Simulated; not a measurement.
# H2Sr, r2SCAN50: a self-consistent calculation at fixed positions

Program: an electronic-structure code (development build), plane waves with its own PAW datasets. The cell is a known structure type with other elements put in, at an estimated volume. It was generated, and needn't be a real material.

## Input

Lengths are in Å, energies in eV and positions fractional. Keys for the starting density, mixing and convergence are left out.

```yaml
crystal:
  lattice:
    - [0.0, 2.887313, 2.887313]
    - [2.887313, 0.0, 2.887313]
    - [2.887313, 2.887313, 0.0]
  atoms:
    - { symbol: H, position: [0.25, 0.25, 0.25] }
    - { symbol: H, position: [0.75, 0.75, 0.75] }
    - { symbol: Sr, position: [0.0, 0.0, 0.0] }
kpoints:
  mp_grid: { grid: [3, 3, 3], shift: [0, 0, 0] }
magnetization:
  spin_polarized: false
scf:
  occupations: { method: fermi_dirac, width: 0.0804 }
hamiltonian:
  pseudopotentials: { kind: paw }
  xc: r2scan50
basis:
  ecutwfc: 500
```

## Result

The hybrid ran on the mesh above. Its free energy and density were then corrected to a 5×5×5 mesh, by adding the change that an r2SCAN run showed between the two meshes.

- Free energy: -3588.5642 eV per cell, -1196.1881 eV per atom (its zero depends on the PAW datasets)
- Valence electrons: 12
- k-points at the start of the run: 4
- Spin: not polarised

Electrons near each atom are the smooth valence density's integral over a sphere (radii in Å: H 0.66, Sr 1.40). The spheres may overlap, only waves up to 11 Å⁻¹ are summed, and the values aren't ionic charges.

| Atom | Electrons |
|---|---|
| H 1 | 0.67 |
| H 2 | 0.67 |
| Sr 3 | 8.00 |

Long-wave Fourier components of the smooth valence density, as the integral over the cell of the density times exp(-iG·r), in electrons:

| h k l | d, Å | Re | Im |
|---|---|---|---|
| 0 1 0 | 3.334 | 5.25 | 0.00 |
| 1 0 0 | 3.334 | 5.25 | 0.00 |
| 0 0 1 | 3.334 | 5.25 | 0.00 |
| 1 1 1 | 3.334 | 5.25 | 0.00 |
| 0 1 1 | 2.887 | 2.75 | 0.00 |
| 1 0 1 | 2.887 | 2.75 | 0.00 |
| 1 1 0 | 2.887 | 2.75 | 0.00 |
| 1 -1 0 | 2.042 | 3.50 | 0.00 |
| 0 1 -1 | 2.042 | 3.50 | 0.00 |
| 1 0 -1 | 2.042 | 3.50 | 0.00 |
| 1 1 2 | 2.042 | 3.50 | 0.00 |
| 1 2 1 | 2.042 | 3.50 | 0.00 |
| 2 1 1 | 2.042 | 3.50 | 0.00 |
| 1 -1 1 | 1.741 | 1.53 | 0.00 |

This state isn't known to be the ground state.
